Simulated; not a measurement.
# O12Sr4Cu2Te2, PBE: a self-consistent calculation at fixed positions

Program: an electronic-structure code (development build), plane waves with its own PAW datasets. The cell is a slab in vacuum. It was generated, and needn't be a real material.

## Input

Lengths are in Å, energies in eV and positions fractional. Keys for the starting density, mixing and convergence are left out.

```yaml
crystal:
  lattice:
    - [5.534026, 0.0, 0.0]
    - [2.64308, -5.038826, 0.0]
    - [0.0, 0.0, 20.208106]
  atoms:
    - { symbol: O, position: [0.986888, 0.092841, 0.136065] }
    - { symbol: O, position: [0.629072, 0.750028, 0.365947] }
    - { symbol: O, position: [0.05667, 0.551642, 0.14982] }
    - { symbol: O, position: [0.636855, 0.232407, 0.377782] }
    - { symbol: O, position: [0.757981, 0.618748, 0.038369] }
    - { symbol: O, position: [0.35249, 0.289691, 0.27324] }
    - { symbol: O, position: [0.658832, 0.193784, 0.021716] }
    - { symbol: O, position: [0.344696, 0.823573, 0.250537] }
    - { symbol: O, position: [0.479549, 0.053365, 0.149922] }
    - { symbol: O, position: [0.101416, 0.692384, 0.371973] }
    - { symbol: O, position: [0.264812, 0.695307, 0.037789] }
    - { symbol: O, position: [0.87563, 0.315637, 0.244481] }
    - { symbol: Sr, position: [0.207638, 0.201173, 0.036766] }
    - { symbol: Sr, position: [0.818816, 0.855191, 0.257196] }
    - { symbol: Sr, position: [0.491406, 0.547965, 0.139499] }
    - { symbol: Sr, position: [0.152399, 0.15882, 0.374026] }
    - { symbol: Cu, position: [0.871697, 0.862908, 0.078202] }
    - { symbol: Cu, position: [0.505175, 0.498218, 0.310098] }
    - { symbol: Te, position: [0.163892, 0.196187, 0.204819] }
    - { symbol: Te, position: [0.757993, 0.851399, 0.425374] }
kpoints:
  mp_grid: { grid: [4, 4, 1], shift: [0.0, 0.5, 0.0] }
magnetization:
  spin_polarized: false
scf:
  occupations: { method: fermi_dirac }
  lower_state_search: "off"
hamiltonian:
  pseudopotentials: { kind: paw }
  xc: pbe
basis:
  ecutwfc: 420
```

## Result

- Free energy: -48190.4176 eV per cell, -2409.5209 eV per atom (its zero depends on the PAW datasets)
- Energy extrapolated to zero smearing: -48190.2788 eV per cell
- Valence electrons: 182
- k-points at the start of the run: 8
- Spin: not polarised

Electrons near each atom are the smooth valence density's integral over a sphere (radii in Å: O 0.95, Sr 1.40, Cu 1.40, Te 1.40). The spheres may overlap, only waves up to 11 Å⁻¹ are summed, and the values aren't ionic charges.

| Atom | Electrons |
|---|---|
| O 1 | 5.73 |
| O 2 | 6.00 |
| O 3 | 5.64 |
| O 4 | 5.59 |
| O 5 | 5.41 |
| O 6 | 5.76 |
| O 7 | 5.38 |
| O 8 | 5.68 |
| O 9 | 5.71 |
| O 10 | 5.60 |
| O 11 | 5.41 |
| O 12 | 6.01 |
| Sr 13 | 8.02 |
| Sr 14 | 8.03 |
| Sr 15 | 8.13 |
| Sr 16 | 8.01 |
| Cu 17 | 18.64 |
| Cu 18 | 18.91 |
| Te 19 | 15.85 |
| Te 20 | 15.18 |

Long-wave Fourier components of the smooth valence density, as its integral over the cell times exp(-iG·r), in electrons:

| h k l | d, Å | Re | Im |
|---|---|---|---|
| 0 0 1 | 20.208 | 24.1 | -124 |
| 0 0 2 | 10.104 | -16.1 | -6.85 |
| 0 0 3 | 6.736 | 24.3 | -32.8 |
| 0 0 4 | 5.052 | -10.6 | -21.1 |
| 0 1 0 | 5.039 | 7.30 | 6.49 |
| 1 0 0 | 4.901 | -0.13 | 10.3 |
| 0 1 1 | 4.889 | 3.76 | -2.74 |
| 0 1 -1 | 4.889 | 7.18 | -4.01 |
| 1 1 0 | 4.800 | -4.54 | 13.0 |
| 1 0 1 | 4.763 | 14.3 | -1.64 |
| 1 0 -1 | 4.763 | 15.5 | -10.1 |
| 1 1 1 | 4.670 | 2.24 | 2.07 |
| 1 1 -1 | 4.670 | -0.42 | 3.14 |
| 0 1 2 | 4.509 | 11.4 | 7.45 |

This state isn't known to be the ground state.
